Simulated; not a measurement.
# Cm2O4, LDA: a self-consistent calculation at fixed positions

Program: an electronic-structure code (development build), plane waves with its own PAW datasets. The cell is a known structure type with other elements put in, at an estimated volume. It was generated, and needn't be a real material.

## Input

Lengths are in Å, energies in eV and positions fractional. Keys for the starting density, mixing and convergence are left out.

```yaml
crystal:
  lattice:
    - [2.73833799, 2.73833799, 0.0]
    - [-2.73833799, 2.73833799, 0.0]
    - [0.0, 0.0, 5.47667598]
  atoms:
    - { symbol: Cm, position: [0.0, 0.0, 0.0], spin: 6.0 }
    - { symbol: Cm, position: [0.5, 0.5, 0.5], spin: 6.0 }
    - { symbol: O, position: [0.5, 0.0, 0.25] }
    - { symbol: O, position: [0.0, 0.5, 0.75] }
    - { symbol: O, position: [0.5, 0.0, 0.75] }
    - { symbol: O, position: [0.0, 0.5, 0.25] }
kpoints:
  mp_grid: { grid: [5, 5, 4], shift: [0.0, 0.0, 0.0] }
magnetization:
  spin_polarized: true
scf:
  occupations: { method: fermi_dirac, width: 0.0407 }
hamiltonian:
  pseudopotentials: { kind: paw }
  xc: lda
basis:
  ecutwfc: 420
```

## Result

- Free energy: -33791.7384 eV per cell, -5631.9564 eV per atom (its zero depends on the PAW datasets)
- Energy extrapolated to zero smearing: -33791.7258 eV per cell
- Valence electrons: 60
- k-points at the start of the run: 18
- Spin: collinear
- Total spin moment of the cell: about 12.0 μB

Electrons near each atom are the smooth valence density's integral over a sphere (radii in Å: Cm 1.40, O 0.95). The spheres may overlap, only waves up to 11 Å⁻¹ are summed, and the values aren't ionic charges. The spin moments are the program's own, from other spheres that don't overlap.

| Atom | Electrons | Spin moment, μB |
|---|---|---|
| Cm 1 | 15.40 | 5.80 |
| Cm 2 | 15.40 | 5.80 |
| O 3 | 5.61 | -0.12 |
| O 4 | 5.61 | -0.12 |
| O 5 | 5.61 | -0.12 |
| O 6 | 5.61 | -0.12 |

Long-wave Fourier components of the smooth valence density, as its integral over the cell times exp(-iG·r), in electrons:

| h k l | d, Å | Re | Im |
|---|---|---|---|
| 0 1 1 | 3.162 | 20.1 | 0.00 |
| 0 1 -1 | 3.162 | 20.1 | 0.00 |
| 1 0 1 | 3.162 | 20.1 | 0.00 |
| 1 0 -1 | 3.162 | 20.1 | 0.00 |
| 0 0 2 | 2.738 | 0.38 | 0.00 |
| 1 1 0 | 2.738 | 0.38 | 0.00 |
| 1 -1 0 | 2.738 | 0.38 | 0.00 |
| 0 2 0 | 1.936 | 21.6 | 0.00 |
| 1 1 2 | 1.936 | 21.6 | 0.00 |
| 1 1 -2 | 1.936 | 21.6 | 0.00 |
| 1 -1 2 | 1.936 | 21.6 | 0.00 |
| 1 -1 -2 | 1.936 | 21.6 | 0.00 |
| 2 0 0 | 1.936 | 21.6 | 0.00 |
| 0 1 3 | 1.651 | 7.05 | 0.00 |

This state isn't known to be the ground state. An open f shell has many self-consistent states, and a run often ends in a higher one.
